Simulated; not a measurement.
# H2Ru2Zr2, ωPBEh: a self-consistent calculation at fixed positions

Program: an electronic-structure code (development build), plane waves with its own PAW datasets. The cell is a known structure type with other elements put in, at an estimated volume. It was generated, and needn't be a real material.

## Input

Lengths are in Å, energies in eV and positions fractional. Keys for the starting density, mixing and convergence are left out.

```yaml
crystal:
  lattice:
    - [3.48623, 0.0, 0.0]
    - [1.743115, -5.339099, 0.0]
    - [0.0, 0.0, -4.206877]
  atoms:
    - { symbol: H, position: [0.2152, 0.5696, 0.75] }
    - { symbol: H, position: [0.7848, 0.4304, 0.25] }
    - { symbol: Ru, position: [0.571, 0.858, 0.75] }
    - { symbol: Ru, position: [0.429, 0.142, 0.25] }
    - { symbol: Zr, position: [0.86, 0.28, 0.75] }
    - { symbol: Zr, position: [0.14, 0.72, 0.25] }
kpoints:
  mp_grid: { grid: [4, 2, 3], shift: [0, 0, 0] }
magnetization:
  spin_polarized: false
scf:
  occupations: { method: fermi_dirac }
hamiltonian:
  pseudopotentials: { kind: paw }
  xc: wpbeh
basis:
  ecutwfc: 420
```

## Result

The hybrid ran on the mesh above. Its free energy and density were then corrected to a 5×4×4 mesh, by adding the change that a PBE run showed between the two meshes.

- Free energy: -20159.4840 eV per cell, -3359.9140 eV per atom (its zero depends on the PAW datasets)
- Valence electrons: 58
- k-points at the start of the run: 12
- Spin: not polarised

Electrons near each atom are the smooth valence density's integral over a sphere (radii in Å: H 0.66, Ru 1.40, Zr 1.40). The spheres may overlap, only waves up to 11 Å⁻¹ are summed, and the values aren't ionic charges.

| Atom | Electrons |
|---|---|
| H 1 | 0.63 |
| H 2 | 0.63 |
| Ru 3 | 15.35 |
| Ru 4 | 15.35 |
| Zr 5 | 10.02 |
| Zr 6 | 10.02 |

Long-wave Fourier components of the smooth valence density, as its integral over the cell times exp(-iG·r), in electrons:

| h k l | d, Å | Re | Im |
|---|---|---|---|
| 0 1 0 | 5.339 | 12.0 | 0.00 |
| 1 0 0 | 3.314 | -10.4 | 0.00 |
| 1 1 0 | 3.314 | -10.4 | 0.00 |
| 0 1 1 | 3.304 | -4.09 | 0.00 |
| 0 1 -1 | 3.304 | 4.09 | 0.00 |
| 0 2 0 | 2.670 | -12.2 | 0.00 |
| 1 0 1 | 2.603 | -13.5 | 0.00 |
| 1 0 -1 | 2.603 | 13.5 | 0.00 |
| 1 1 1 | 2.603 | 13.5 | 0.00 |
| 1 1 -1 | 2.603 | -13.5 | 0.00 |
| 1 2 0 | 2.491 | -12.3 | 0.00 |
| 1 -1 0 | 2.491 | -12.3 | 0.00 |
| 0 2 1 | 2.254 | -15.6 | 0.00 |
| 0 2 -1 | 2.254 | 15.6 | 0.00 |

This state isn't known to be the ground state.
